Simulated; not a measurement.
# Sb4Ce4Te4, PBE: a self-consistent calculation at fixed positions

Program: an electronic-structure code (development build), plane waves with its own PAW datasets. The cell is disordered. It was generated, and needn't be a real material.

## Input

Lengths are in Å, energies in eV and positions fractional. Keys for the starting density, mixing and convergence are left out.

```yaml
crystal:
  lattice:
    - [7.400646, 0.652552, -0.487094]
    - [-0.945944, 8.149876, 0.578602]
    - [-0.887726, 0.01748, 6.659357]
  atoms:
    - { symbol: Sb, position: [0.338377, 0.506642, 0.016744] }
    - { symbol: Sb, position: [0.674392, 0.672146, 0.217542] }
    - { symbol: Sb, position: [0.012495, 0.267165, 0.803109] }
    - { symbol: Sb, position: [0.562099, 0.904304, 0.771873] }
    - { symbol: Ce, position: [0.063825, 0.321697, 0.315776] }
    - { symbol: Ce, position: [0.998552, 0.665269, 0.643294] }
    - { symbol: Ce, position: [0.551896, 0.051205, 0.275146] }
    - { symbol: Ce, position: [0.009755, 0.914555, 0.09009] }
    - { symbol: Te, position: [0.719112, 0.444344, 0.920685] }
    - { symbol: Te, position: [0.569711, 0.404044, 0.490428] }
    - { symbol: Te, position: [0.344552, 0.696487, 0.389968] }
    - { symbol: Te, position: [0.401903, 0.221973, 0.802616] }
kpoints:
  mp_grid: { grid: [3, 3, 3], shift: [0.0, 0.0, 0.5] }
magnetization:
  spin_polarized: false
scf:
  occupations: { method: fermi_dirac }
  lower_state_search: "off"
hamiltonian:
  pseudopotentials: { kind: paw }
  xc: pbe
basis:
  ecutwfc: 420
```

## Result

- Free energy: -80160.4112 eV per cell, -6680.0343 eV per atom (its zero depends on the PAW datasets)
- Energy extrapolated to zero smearing: -80159.7401 eV per cell
- Valence electrons: 172
- k-points at the start of the run: 14
- Spin: not polarised

Electrons near each atom are the smooth valence density's integral over a sphere (radii in Å: Sb 1.40, Ce 1.40, Te 1.40). The spheres may overlap, only waves up to 11 Å⁻¹ are summed, and the values aren't ionic charges.

| Atom | Electrons |
|---|---|
| Sb 1 | 13.10 |
| Sb 2 | 13.17 |
| Sb 3 | 13.13 |
| Sb 4 | 13.00 |
| Ce 5 | 9.26 |
| Ce 6 | 9.27 |
| Ce 7 | 9.25 |
| Ce 8 | 9.27 |
| Te 9 | 14.17 |
| Te 10 | 14.17 |
| Te 11 | 14.17 |
| Te 12 | 14.16 |

Long-wave Fourier components of the smooth valence density, as the integral over the cell of the density times exp(-iG·r), in electrons:

| h k l | d, Å | Re | Im |
|---|---|---|---|
| 0 1 0 | 8.193 | -29.6 | -5.49 |
| 1 0 0 | 7.300 | -28.3 | 3.38 |
| 0 0 1 | 6.565 | 10.8 | 5.71 |
| 1 -1 0 | 5.492 | 7.45 | 4.13 |
| 1 0 -1 | 5.434 | 7.23 | 0.84 |
| 1 1 0 | 5.409 | -1.37 | -7.24 |
| 0 1 1 | 5.344 | 24.9 | -4.41 |
| 0 1 -1 | 4.928 | -23.6 | -11.7 |
| 1 -1 -1 | 4.705 | 3.53 | 10.1 |
| 1 0 1 | 4.470 | 5.93 | 6.92 |
| 1 1 -1 | 4.370 | -1.31 | 14.1 |
| 0 2 0 | 4.096 | -7.71 | 10.9 |
| 1 1 1 | 4.004 | -7.77 | -18.0 |
| 1 -1 1 | 3.848 | 23.9 | -6.71 |

This state isn't known to be the ground state. Spin polarisation was switched off, and a magnetic state may lie much lower.
